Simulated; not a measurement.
# Dy2Pd6, PBE: a self-consistent calculation at fixed positions

Program: an electronic-structure code (development build), plane waves with its own PAW datasets. The cell is strained, with displaced atoms. It was generated, and needn't be a real material.

## Input

Lengths are in Å, energies in eV and positions fractional. Keys for the starting density, mixing and convergence are left out.

```yaml
crystal:
  lattice:
    - [7.917208, 0.030823, -0.010836]
    - [0.015411, 3.962892, -0.006429]
    - [-0.005418, -0.006429, 3.944422]
  atoms:
    - { symbol: Dy, position: [0.992386, 0.985333, 0.022516] }
    - { symbol: Dy, position: [0.501901, 0.024698, 0.000518] }
    - { symbol: Pd, position: [0.994976, 0.48895, 0.497533] }
    - { symbol: Pd, position: [0.507948, 0.499622, 0.503499] }
    - { symbol: Pd, position: [0.253504, 0.002117, 0.495121] }
    - { symbol: Pd, position: [0.734079, 0.989498, 0.5416] }
    - { symbol: Pd, position: [0.248301, 0.507169, 0.019455] }
    - { symbol: Pd, position: [0.755283, 0.498058, 0.007712] }
kpoints:
  mp_grid: { grid: [3, 5, 5], shift: [0.0, 0.0, 0.0] }
magnetization:
  spin_polarized: false
scf:
  occupations: { method: fermi_dirac }
  lower_state_search: "off"
hamiltonian:
  pseudopotentials: { kind: paw }
  xc: pbe
basis:
  ecutwfc: 420
```

## Result

- Free energy: -63044.9803 eV per cell, -7880.6225 eV per atom (its zero depends on the PAW datasets)
- Energy extrapolated to zero smearing: -63044.1592 eV per cell
- Valence electrons: 148
- k-points at the start of the run: 38
- Spin: not polarised

Electrons near each atom are the smooth valence density's integral over a sphere (radii in Å: Dy 1.40, Pd 1.40). The spheres may overlap, only waves up to 11 Å⁻¹ are summed, and the values aren't ionic charges.

| Atom | Electrons |
|---|---|
| Dy 1 | 18.25 |
| Dy 2 | 18.31 |
| Pd 3 | 17.50 |
| Pd 4 | 17.54 |
| Pd 5 | 17.47 |
| Pd 6 | 17.58 |
| Pd 7 | 17.47 |
| Pd 8 | 17.57 |

Long-wave Fourier components of the smooth valence density, as its integral over the cell times exp(-iG·r), in electrons:

| h k l | d, Å | Re | Im |
|---|---|---|---|
| 1 0 0 | 7.917 | -1.32 | 2.37 |
| 0 1 0 | 3.963 | 1.90 | -0.76 |
| 2 0 0 | 3.958 | 2.28 | -0.96 |
| 0 0 1 | 3.944 | 2.34 | -1.27 |
| 1 1 0 | 3.555 | -2.36 | 2.21 |
| 1 0 -1 | 3.534 | 6.60 | 3.16 |
| 1 -1 0 | 3.533 | -1.78 | -2.84 |
| 1 0 1 | 3.527 | -2.69 | -2.45 |
| 2 1 0 | 2.812 | 2.15 | -3.43 |
| 0 1 -1 | 2.800 | 2.20 | -2.75 |
| 2 0 -1 | 2.798 | 0.66 | 5.62 |
| 0 1 1 | 2.791 | 2.20 | 2.41 |
| 2 0 1 | 2.790 | 2.23 | 1.14 |
| 2 -1 0 | 2.790 | 2.02 | 1.53 |

This state isn't known to be the ground state.
